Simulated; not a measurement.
# LaSi2Ru2, PBE: a self-consistent calculation at fixed positions

Program: an electronic-structure code (development build), plane waves with its own PAW datasets. The cell is a known structure type with other elements put in, at an estimated volume. It was generated, and needn't be a real material.

## Input

Lengths are in Å, energies in eV and positions fractional. Keys for the starting density, mixing and convergence are left out.

```yaml
crystal:
  lattice:
    - [0.0, 4.160179, 0.0]
    - [4.160179, 0.0, 0.0]
    - [2.08009, 2.08009, -5.218343]
  atoms:
    - { symbol: La, position: [0.0, 0.0, 0.0] }
    - { symbol: Si, position: [0.38, 0.38, 0.24] }
    - { symbol: Si, position: [0.62, 0.62, 0.76] }
    - { symbol: Ru, position: [0.75, 0.25, 0.5] }
    - { symbol: Ru, position: [0.25, 0.75, 0.5] }
kpoints:
  mp_grid: { grid: [5, 5, 4], shift: [0.0, 0.0, 0.5] }
magnetization:
  spin_polarized: false
scf:
  occupations: { method: fermi_dirac }
  lower_state_search: "off"
hamiltonian:
  pseudopotentials: { kind: paw }
  xc: pbe
basis:
  ecutwfc: 420
```

## Result

- Free energy: -19283.0065 eV per cell, -3856.6013 eV per atom (its zero depends on the PAW datasets)
- Energy extrapolated to zero smearing: -19282.9373 eV per cell
- Valence electrons: 51
- k-points at the start of the run: 30
- Spin: not polarised

Electrons near each atom are the smooth valence density's integral over a sphere (radii in Å: La 1.40, Si 1.40, Ru 1.40). The spheres may overlap, only waves up to 11 Å⁻¹ are summed, and the values aren't ionic charges.

| Atom | Electrons |
|---|---|
| La 1 | 8.25 |
| Si 2 | 3.71 |
| Si 3 | 3.71 |
| Ru 4 | 15.23 |
| Ru 5 | 15.23 |

Long-wave Fourier components of the smooth valence density, as its integral over the cell times exp(-iG·r), in electrons:

| h k l | d, Å | Re | Im |
|---|---|---|---|
| 0 0 1 | 5.218 | -19.0 | 0.00 |
| 0 1 1 | 3.865 | 3.03 | 0.00 |
| 1 0 1 | 3.865 | 3.03 | 0.00 |
| 0 1 0 | 3.865 | 3.03 | 0.00 |
| 1 0 0 | 3.865 | 3.03 | 0.00 |
| 1 1 1 | 2.942 | -13.1 | 0.00 |
| 1 -1 0 | 2.942 | -13.1 | 0.00 |
| 0 1 2 | 2.669 | 4.13 | 0.00 |
| 0 1 -1 | 2.669 | 4.13 | 0.00 |
| 1 0 2 | 2.669 | 4.13 | 0.00 |
| 1 0 -1 | 2.669 | 4.13 | 0.00 |
| 0 0 2 | 2.609 | 18.2 | 0.00 |
| 1 1 0 | 2.563 | 19.3 | 0.00 |
| 1 1 2 | 2.563 | 19.3 | 0.00 |

This state isn't known to be the ground state.
